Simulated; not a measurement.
# Sc10Pb6, r2SCAN: a self-consistent calculation at fixed positions

Program: an electronic-structure code (development build), plane waves with its own PAW datasets. The cell is a slab in vacuum. It was generated, and needn't be a real material.

## Input

Lengths are in Å, energies in eV and positions fractional. Keys for the starting density, mixing and convergence are left out.

```yaml
crystal:
  lattice:
    - [6.538805, 0.0, 0.0]
    - [-0.115658, 8.308453, 0.0]
    - [0.0, 0.0, 18.657934]
  atoms:
    - { symbol: Sc, position: [0.998744, 0.951583, 0.309778] }
    - { symbol: Sc, position: [0.482299, 0.433489, 0.179525] }
    - { symbol: Sc, position: [0.990007, 0.441165, 0.175776] }
    - { symbol: Sc, position: [0.479822, 0.951557, 0.30513] }
    - { symbol: Pb, position: [0.249899, 0.560421, 0.039222] }
    - { symbol: Pb, position: [0.742476, 0.249083, 0.290077] }
    - { symbol: Pb, position: [0.214569, 0.626222, 0.285024] }
    - { symbol: Pb, position: [0.755547, 0.322015, 0.048337] }
    - { symbol: Pb, position: [0.232135, 0.152861, 0.201407] }
    - { symbol: Pb, position: [0.752339, 0.746016, 0.200543] }
    - { symbol: Sc, position: [0.231817, 0.187093, 0.04831] }
    - { symbol: Sc, position: [0.736171, 0.080366, 0.137161] }
    - { symbol: Sc, position: [0.232985, 0.829824, 0.144105] }
    - { symbol: Sc, position: [0.767848, 0.70961, 0.040244] }
    - { symbol: Sc, position: [0.209339, 0.323826, 0.343409] }
    - { symbol: Sc, position: [0.722279, 0.596725, 0.348573] }
kpoints:
  mp_grid: { grid: [3, 2, 1], shift: [0.5, 0.0, 0.0] }
magnetization:
  spin_polarized: false
scf:
  occupations: { method: fermi_dirac }
  lower_state_search: "off"
hamiltonian:
  pseudopotentials: { kind: paw }
  xc: r2scan
basis:
  ecutwfc: 500
```

## Result

- Free energy: -92930.8382 eV per cell, -5808.1774 eV per atom (its zero depends on the PAW datasets)
- Energy extrapolated to zero smearing: -92930.5641 eV per cell
- Valence electrons: 194
- k-points at the start of the run: 4
- Spin: not polarised

Electrons near each atom are the smooth valence density's integral over a sphere (radii in Å: Sc 1.40, Pb 1.40). The spheres may overlap, only waves up to 11 Å⁻¹ are summed, and the values aren't ionic charges.

| Atom | Electrons |
|---|---|
| Sc 1 | 9.37 |
| Sc 2 | 9.42 |
| Sc 3 | 9.48 |
| Sc 4 | 9.34 |
| Pb 5 | 12.10 |
| Pb 6 | 12.22 |
| Pb 7 | 12.27 |
| Pb 8 | 12.21 |
| Pb 9 | 12.37 |
| Pb 10 | 12.26 |
| Sc 11 | 9.28 |
| Sc 12 | 9.43 |
| Sc 13 | 9.33 |
| Sc 14 | 9.21 |
| Sc 15 | 9.35 |
| Sc 16 | 9.25 |

Long-wave Fourier components of the smooth valence density, as its integral over the cell times exp(-iG·r), in electrons:

| h k l | d, Å | Re | Im |
|---|---|---|---|
| 0 0 1 | 18.658 | 52.5 | -140 |
| 0 0 2 | 9.329 | -44.3 | -31.3 |
| 0 1 0 | 8.309 | -16.4 | -8.70 |
| 0 1 1 | 7.590 | -15.3 | -0.86 |
| 0 1 -1 | 7.590 | -5.96 | -10.0 |
| 1 0 0 | 6.538 | 7.27 | -1.08 |
| 0 0 3 | 6.219 | 24.9 | 0.64 |
| 0 1 2 | 6.205 | -16.1 | -0.60 |
| 0 1 -2 | 6.205 | -7.56 | -4.52 |
| 1 0 1 | 6.170 | 0.84 | -5.18 |
| 1 0 -1 | 6.170 | 3.40 | 4.68 |
| 1 0 2 | 5.354 | -0.90 | 1.44 |
| 1 0 -2 | 5.354 | -0.79 | 2.96 |
| 1 -1 0 | 5.173 | 2.38 | 0.90 |

This state isn't known to be the ground state.
